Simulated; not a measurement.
# Br6Au2Rb2Cl, PBE: a self-consistent calculation at fixed positions

Program: an electronic-structure code (development build), plane waves with its own PAW datasets. The cell is a crystal's, with a point defect. It was generated, and needn't be a real material.

## Input

Lengths are in Å, energies in eV and positions fractional. Keys for the starting density, mixing and convergence are left out.

```yaml
crystal:
  lattice:
    - [-0.074832, 7.445659, -0.076558]
    - [3.282976, -3.813663, 5.643618]
    - [5.379204, 3.725637, -5.604529]
  atoms:
    - { symbol: Br, position: [0.277385, 0.218765, 0.606782] }
    - { symbol: Br, position: [0.655378, 0.745099, 0.356989] }
    - { symbol: Au, position: [0.989993, 0.014764, 0.012715] }
    - { symbol: Rb, position: [0.764922, 0.319708, 0.777355] }
    - { symbol: Rb, position: [0.237355, 0.708662, 0.256556] }
    - { symbol: Au, position: [0.476349, 0.497108, 0.492005] }
    - { symbol: Br, position: [0.302089, 0.229738, 0.140923] }
    - { symbol: Br, position: [0.193138, 0.75701, 0.851481] }
    - { symbol: Br, position: [0.74285, 0.745998, 0.82214] }
    - { symbol: Br, position: [0.794025, 0.25292, 0.153359] }
    - { symbol: Cl, position: [0.63309, 0.416819, 0.189442] }
kpoints:
  mp_grid: { grid: [3, 3, 3], shift: [0.5, 0.0, 0.0] }
magnetization:
  spin_polarized: false
scf:
  occupations: { method: fermi_dirac }
hamiltonian:
  pseudopotentials: { kind: paw }
  xc: pbe
total_charge: -2
basis:
  ecutwfc: 420
```

## Result

- Free energy: -50599.3056 eV per cell, -4599.9369 eV per atom (its zero depends on the PAW datasets)
- Energy extrapolated to zero smearing: -50599.2483 eV per cell
- Valence electrons: 107
- k-points at the start of the run: 14
- Spin: not polarised

Electrons near each atom are the smooth valence density's integral over a sphere (radii in Å: Br 1.40, Au 1.40, Rb 1.40, Cl 1.28). The spheres may overlap, only waves up to 11 Å⁻¹ are summed, and the values aren't ionic charges.

| Atom | Electrons |
|---|---|
| Br 1 | 6.40 |
| Br 2 | 6.75 |
| Au 3 | 18.08 |
| Rb 4 | 7.49 |
| Rb 5 | 7.46 |
| Au 6 | 18.52 |
| Br 7 | 6.41 |
| Br 8 | 6.18 |
| Br 9 | 6.22 |
| Br 10 | 6.68 |
| Cl 11 | 7.11 |

Long-wave Fourier components of the smooth valence density, as its integral over the cell times exp(-iG·r), in electrons:

| h k l | d, Å | Re | Im |
|---|---|---|---|
| 0 0 1 | 7.476 | 8.48 | -8.31 |
| 1 -1 1 | 6.255 | -4.97 | -6.61 |
| 0 1 0 | 6.233 | -8.32 | -4.13 |
| 1 0 0 | 6.138 | -5.28 | 2.49 |
| 1 -1 0 | 5.669 | 30.4 | -4.01 |
| 0 1 -1 | 5.590 | 30.7 | -6.97 |
| 1 0 1 | 5.537 | 31.4 | 13.2 |
| 0 1 1 | 4.254 | 26.6 | -0.42 |
| 1 -1 2 | 4.234 | 32.4 | 3.23 |
| 1 0 -1 | 4.216 | 33.6 | 0.71 |
| 1 -2 1 | 3.780 | 32.9 | 2.74 |
| 0 0 2 | 3.738 | 8.07 | -2.31 |
| 2 -1 1 | 3.722 | 32.8 | 9.36 |
| 1 -1 -1 | 3.715 | -7.89 | -1.58 |

This state isn't known to be the ground state.
